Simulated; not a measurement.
# Co4Ge4Lu4, r2SCAN: a self-consistent calculation at fixed positions

Program: an electronic-structure code (development build), plane waves with its own PAW datasets. The cell is a known structure type with other elements put in, at an estimated volume. It was generated, and needn't be a real material.

## Input

Lengths are in Å, energies in eV and positions fractional. Keys for the starting density, mixing and convergence are left out.

```yaml
crystal:
  lattice:
    - [6.778463, 0.0, 0.0]
    - [0.0, 4.201641, 0.0]
    - [0.0, 0.0, 7.206618]
  atoms:
    - { symbol: Co, position: [0.158, 0.25, 0.562] }
    - { symbol: Co, position: [0.342, 0.75, 0.062] }
    - { symbol: Co, position: [0.658, 0.25, 0.938] }
    - { symbol: Co, position: [0.842, 0.75, 0.438] }
    - { symbol: Ge, position: [0.794, 0.25, 0.612] }
    - { symbol: Ge, position: [0.706, 0.75, 0.112] }
    - { symbol: Ge, position: [0.294, 0.25, 0.888] }
    - { symbol: Ge, position: [0.206, 0.75, 0.388] }
    - { symbol: Lu, position: [0.495, 0.25, 0.309] }
    - { symbol: Lu, position: [0.005, 0.75, 0.809] }
    - { symbol: Lu, position: [0.995, 0.25, 0.191] }
    - { symbol: Lu, position: [0.505, 0.75, 0.691] }
kpoints:
  mp_grid: { grid: [3, 4, 3], shift: [0.0, 0.0, 0.5] }
magnetization:
  spin_polarized: false
scf:
  occupations: { method: fermi_dirac }
  lower_state_search: "off"
hamiltonian:
  pseudopotentials: { kind: paw }
  xc: r2scan
basis:
  ecutwfc: 500
```

## Result

- Free energy: -96719.9139 eV per cell, -8059.9928 eV per atom (its zero depends on the PAW datasets)
- Energy extrapolated to zero smearing: -96719.7955 eV per cell
- Valence electrons: 224
- k-points at the start of the run: 12
- Spin: not polarised

Electrons near each atom are the smooth valence density's integral over a sphere (radii in Å: Co 1.39, Ge 1.40, Lu 1.40). The spheres may overlap, only waves up to 11 Å⁻¹ are summed, and the values aren't ionic charges.

| Atom | Electrons |
|---|---|
| Co 1 | 16.84 |
| Co 2 | 16.84 |
| Co 3 | 16.84 |
| Co 4 | 16.84 |
| Ge 5 | 13.31 |
| Ge 6 | 13.31 |
| Ge 7 | 13.31 |
| Ge 8 | 13.31 |
| Lu 9 | 22.89 |
| Lu 10 | 22.89 |
| Lu 11 | 22.89 |
| Lu 12 | 22.89 |

Long-wave Fourier components of the smooth valence density, as its integral over the cell times exp(-iG·r), in electrons:

| h k l | d, Å | Re | Im |
|---|---|---|---|
| 1 0 1 | 4.938 | -9.77 | 0.00 |
| 1 0 -1 | 4.938 | -9.77 | 0.00 |
| 0 1 1 | 3.630 | -22.0 | 0.00 |
| 0 1 -1 | 3.630 | 22.0 | 0.00 |
| 0 0 2 | 3.603 | -9.80 | 0.00 |
| 2 0 0 | 3.389 | 16.2 | 0.00 |
| 1 1 1 | 3.200 | 11.9 | 0.00 |
| 1 1 -1 | 3.200 | 11.9 | 0.00 |
| 1 -1 1 | 3.200 | -11.9 | 0.00 |
| 1 -1 -1 | 3.200 | -11.9 | 0.00 |
| 1 0 2 | 3.182 | 8.99 | 0.00 |
| 1 0 -2 | 3.182 | -8.99 | 0.00 |
| 2 0 1 | 3.067 | 8.49 | 0.00 |
| 2 0 -1 | 3.067 | -8.49 | 0.00 |

This state isn't known to be the ground state.
